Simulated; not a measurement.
# Rh2B2, PBE +U: a self-consistent calculation at fixed positions

Program: an electronic-structure code (development build), plane waves with its own PAW datasets. The cell is a known structure type with other elements put in, at an estimated volume. It was generated, and needn't be a real material.

## Input

Lengths are in Å, energies in eV and positions fractional. Keys for the starting density, mixing and convergence are left out.

```yaml
crystal:
  lattice:
    - [3.14927685, 0.0, 0.0]
    - [1.57463843, -4.16683177, 0.0]
    - [0.0, 0.0, -3.03488037]
  atoms:
    - { symbol: Rh, position: [0.146, 0.708, 0.75] }
    - { symbol: Rh, position: [0.854, 0.292, 0.25] }
    - { symbol: B, position: [0.44, 0.12, 0.75] }
    - { symbol: B, position: [0.56, 0.88, 0.25] }
kpoints:
  mp_grid: { grid: [6, 4, 6], shift: [0.5, 0.5, 0.5] }
magnetization:
  spin_polarized: false
scf:
  occupations: { method: fermi_dirac }
hamiltonian:
  pseudopotentials: { kind: paw }
  xc: pbe
  hubbard:
    projectors: all-electron-ortho-atomic
    sites: [{ species: Rh, l: d, u_eff: 2.53 }]
basis:
  ecutwfc: 420
```

## Result

- Free energy: -13114.7321 eV per cell, -3278.6830 eV per atom (its zero depends on the PAW datasets)
- Energy extrapolated to zero smearing: -13114.6994 eV per cell
- Valence electrons: 40
- k-points at the start of the run: 36
- Spin: not polarised

Electrons near each atom are the smooth valence density's integral over a sphere (radii in Å: Rh 1.40, B 1.15). The spheres may overlap, only waves up to 11 Å⁻¹ are summed, and the values aren't ionic charges.

| Atom | Electrons |
|---|---|
| Rh 1 | 16.62 |
| Rh 2 | 16.62 |
| B 3 | 3.10 |
| B 4 | 3.10 |

Eigenvalues of the Hubbard occupation matrices (for one spin):

- Rh 1 4d: 0.75 0.77 0.81 0.86 0.91
- Rh 2 4d: 0.75 0.77 0.81 0.86 0.91

Long-wave Fourier components of the smooth valence density, as the integral over the cell of the density times exp(-iG·r), in electrons:

| h k l | d, Å | Re | Im |
|---|---|---|---|
| 0 1 0 | 4.167 | -4.06 | 0.00 |
| 1 0 0 | 2.946 | 10.5 | 0.00 |
| 1 1 0 | 2.946 | 10.5 | 0.00 |
| 0 1 1 | 2.453 | -15.8 | 0.00 |
| 0 1 -1 | 2.453 | 15.8 | 0.00 |
| 1 0 1 | 2.114 | 11.9 | 0.00 |
| 1 0 -1 | 2.114 | -11.9 | 0.00 |
| 1 1 1 | 2.114 | -11.9 | 0.00 |
| 1 1 -1 | 2.114 | 11.9 | 0.00 |
| 0 2 0 | 2.083 | -12.2 | 0.00 |
| 1 -1 0 | 2.083 | -13.6 | 0.00 |
| 1 2 0 | 2.083 | -13.6 | 0.00 |
| 0 2 1 | 1.718 | 5.45 | 0.00 |
| 0 2 -1 | 1.718 | -5.45 | 0.00 |

This state isn't known to be the ground state.
